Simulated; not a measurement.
# Sr2Cu3S2N2, r2SCAN: a self-consistent calculation at fixed positions

Program: an electronic-structure code (development build), plane waves with its own PAW datasets. The cell is a known structure type with other elements put in, then strained and with its atoms displaced. It was generated, and needn't be a real material.

## Input

Lengths are in Å, energies in eV and positions fractional. Keys for the starting density, mixing and convergence are left out.

```yaml
crystal:
  lattice:
    - [-0.020526, 3.970062, -0.008751]
    - [3.898975, -0.020526, -0.043593]
    - [2.040521, 1.995103, -9.158334]
  atoms:
    - { symbol: Sr, position: [0.585509, 0.572005, 0.81267] }
    - { symbol: Sr, position: [0.399531, 0.428426, 0.176284] }
    - { symbol: Cu, position: [0.008354, 0.005432, 0.991763], spin: 1.0 }
    - { symbol: S, position: [0.196203, 0.152682, 0.670912] }
    - { symbol: S, position: [0.879682, 0.843694, 0.337515] }
    - { symbol: Cu, position: [0.267308, 0.760671, 0.500394], spin: 1.0 }
    - { symbol: Cu, position: [0.785013, 0.273327, 0.504327], spin: 1.0 }
    - { symbol: "N", position: [0.980486, 0.548624, 0.000354] }
    - { symbol: "N", position: [0.483319, 0.99884, 0.008855] }
kpoints:
  mp_grid: { grid: [5, 5, 2], shift: [0.0, 0.0, 0.5] }
magnetization:
  spin_polarized: true
scf:
  occupations: { method: methfessel_paxton, width: 0.1764 }
hamiltonian:
  pseudopotentials: { kind: paw }
  xc: r2scan
basis:
  ecutwfc: 500
```

## Result

- Free energy: -29589.4525 eV per cell, -3287.7169 eV per atom (its zero depends on the PAW datasets)
- Energy extrapolated to zero smearing: -29589.4514 eV per cell
- Valence electrons: 99
- k-points at the start of the run: 25
- Spin: collinear
- Total spin moment of the cell: about 1.2 μB

Electrons near each atom are the smooth valence density's integral over a sphere (radii in Å: Sr 1.40, Cu 1.40, S 1.32, N 1.02). The spheres may overlap, only waves up to 11 Å⁻¹ are summed, and the values aren't ionic charges. The spin moments are the program's own, from other spheres that don't overlap.

| Atom | Electrons | Spin moment, μB |
|---|---|---|
| Sr 1 | 8.15 | 0.00 |
| Sr 2 | 8.21 | 0.01 |
| Cu 3 | 19.30 | 0.11 |
| S 4 | 5.44 | 0.00 |
| S 5 | 5.42 | 0.00 |
| Cu 6 | 18.48 | 0.00 |
| Cu 7 | 18.47 | 0.00 |
| N 8 | 4.83 | 0.47 |
| N 9 | 4.78 | 0.39 |

Long-wave Fourier components of the smooth valence density, as its integral over the cell times exp(-iG·r), in electrons:

| h k l | d, Å | Re | Im |
|---|---|---|---|
| 0 0 1 | 9.130 | -6.75 | 1.60 |
| 0 0 2 | 4.565 | 45.5 | -0.18 |
| 1 0 1 | 3.883 | 6.74 | -1.07 |
| 1 0 0 | 3.876 | 11.5 | -2.53 |
| 0 1 1 | 3.830 | 11.7 | 0.76 |
| 0 1 0 | 3.795 | 8.18 | 0.91 |
| 1 0 2 | 3.332 | 12.8 | 2.78 |
| 1 0 -1 | 3.318 | 9.21 | -0.19 |
| 0 1 2 | 3.316 | 9.78 | 2.52 |
| 0 1 -1 | 3.250 | 10.1 | -0.27 |
| 0 0 3 | 3.043 | -11.8 | 1.57 |
| 1 -1 0 | 2.796 | -7.53 | -1.12 |
| 1 1 1 | 2.767 | -6.66 | 7.36 |
| 0 1 3 | 2.695 | 26.2 | 2.43 |

This state isn't known to be the ground state.
